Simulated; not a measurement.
# AlTe, PBE: a self-consistent calculation at fixed positions

Program: an electronic-structure code (development build), plane waves with its own PAW datasets. The cell is a known structure type with other elements put in, then strained and with its atoms displaced. It was generated, and needn't be a real material.

## Input

Lengths are in Å, energies in eV and positions fractional. Keys for the starting density, mixing and convergence are left out.

```yaml
crystal:
  lattice:
    - [3.310949, 0.076077, -0.097112]
    - [0.076077, 3.444629, 0.026857]
    - [-0.097112, 0.026857, 3.187062]
  atoms:
    - { symbol: Al, position: [0.920604, 0.94111, 0.062241] }
    - { symbol: Te, position: [0.437844, 0.475826, 0.44218] }
kpoints:
  mp_grid: { grid: [5, 5, 6], shift: [0.0, 0.5, 0.5] }
magnetization:
  spin_polarized: false
scf:
  occupations: { method: gaussian, width: 0.0411 }
  lower_state_search: "off"
hamiltonian:
  pseudopotentials: { kind: paw }
  xc: pbe
basis:
  ecutwfc: 420
```

## Result

- Free energy: -7516.2603 eV per cell, -3758.1301 eV per atom (its zero depends on the PAW datasets)
- Energy extrapolated to zero smearing: -7516.2600 eV per cell
- Valence electrons: 19
- k-points at the start of the run: 75
- Spin: not polarised

Electrons near each atom are the smooth valence density's integral over a sphere (radii in Å: Al 1.40, Te 1.40). The spheres may overlap, only waves up to 11 Å⁻¹ are summed, and the values aren't ionic charges.

| Atom | Electrons |
|---|---|
| Al 1 | 2.28 |
| Te 2 | 14.39 |

Long-wave Fourier components of the smooth valence density, as its integral over the cell times exp(-iG·r), in electrons:

| h k l | d, Å | Re | Im |
|---|---|---|---|
| 0 1 0 | 3.442 | -9.61 | -1.27 |
| 1 0 0 | 3.304 | -8.77 | -3.53 |
| 0 0 1 | 3.183 | -8.65 | -3.79 |
| 1 1 0 | 2.440 | 6.59 | 4.01 |
| 1 0 -1 | 2.364 | 7.41 | 0.24 |
| 0 1 1 | 2.358 | 6.44 | 3.61 |
| 1 -1 0 | 2.331 | 7.04 | 1.71 |
| 0 1 -1 | 2.316 | 7.00 | -1.49 |
| 1 0 1 | 2.226 | 4.97 | 4.69 |
| 1 1 -1 | 1.966 | -5.80 | -1.17 |
| 1 -1 -1 | 1.932 | -5.78 | 0.62 |
| 1 1 1 | 1.907 | -3.59 | -4.49 |
| 1 -1 1 | 1.833 | -4.54 | -2.93 |
| 0 2 0 | 1.721 | 4.36 | 1.29 |

This state isn't known to be the ground state.
